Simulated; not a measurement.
# Sn4Ir2, PBE: a self-consistent calculation at fixed positions

Program: an electronic-structure code (development build), plane waves with its own PAW datasets. The cell is a known structure type with other elements put in, then strained and with its atoms displaced. It was generated, and needn't be a real material.

## Input

Lengths are in Å, energies in eV and positions fractional. Keys for the starting density, mixing and convergence are left out.

```yaml
crystal:
  lattice:
    - [-3.282871, 3.322449, 2.979475]
    - [3.278094, -3.289596, 2.937244]
    - [3.298779, 3.305504, -2.942606]
  atoms:
    - { symbol: Sn, position: [0.661477, 0.168019, 0.829125] }
    - { symbol: Sn, position: [0.177068, 0.318199, 0.498141] }
    - { symbol: Sn, position: [0.332062, 0.836784, 0.177832] }
    - { symbol: Sn, position: [0.833996, 0.663827, 0.506475] }
    - { symbol: Ir, position: [0.252115, 0.232755, 0.001848] }
    - { symbol: Ir, position: [0.757557, 0.754727, 0.999156] }
kpoints:
  mp_grid: { grid: [4, 4, 4], shift: [0.0, 0.5, 0.0] }
magnetization:
  spin_polarized: false
scf:
  occupations: { method: fermi_dirac }
  lower_state_search: "off"
hamiltonian:
  pseudopotentials: { kind: paw }
  xc: pbe
basis:
  ecutwfc: 420
```

## Result

- Free energy: -47968.4065 eV per cell, -7994.7344 eV per atom (its zero depends on the PAW datasets)
- Energy extrapolated to zero smearing: -47968.3683 eV per cell
- Valence electrons: 90
- k-points at the start of the run: 32
- Spin: not polarised

Electrons near each atom are the smooth valence density's integral over a sphere (radii in Å: Sn 1.40, Ir 1.40). The spheres may overlap, only waves up to 11 Å⁻¹ are summed, and the values aren't ionic charges.

| Atom | Electrons |
|---|---|
| Sn 1 | 12.22 |
| Sn 2 | 12.23 |
| Sn 3 | 12.22 |
| Sn 4 | 12.22 |
| Ir 5 | 15.94 |
| Ir 6 | 15.93 |

Long-wave Fourier components of the smooth valence density, as its integral over the cell times exp(-iG·r), in electrons:

| h k l | d, Å | Re | Im |
|---|---|---|---|
| 0 0 1 | 4.680 | 15.3 | 0.01 |
| 1 -1 0 | 4.657 | 17.3 | -3.75 |
| 1 0 0 | 4.438 | -0.34 | -0.58 |
| 1 0 -1 | 4.402 | 2.35 | 0.64 |
| 0 1 0 | 4.395 | 2.66 | -0.64 |
| 0 1 -1 | 4.389 | 1.05 | 0.74 |
| 1 -1 1 | 3.314 | 4.42 | -0.72 |
| 1 -1 -1 | 3.288 | 3.46 | -1.15 |
| 1 1 -1 | 2.958 | 12.4 | 0.78 |
| 1 0 1 | 2.661 | -21.6 | 0.38 |
| 2 -1 0 | 2.654 | 21.2 | -1.34 |
| 0 1 1 | 2.645 | 21.9 | -0.22 |
| 0 1 -2 | 2.641 | -20.2 | -0.98 |
| 2 -1 -1 | 2.640 | -22.3 | 1.06 |

This state isn't known to be the ground state.
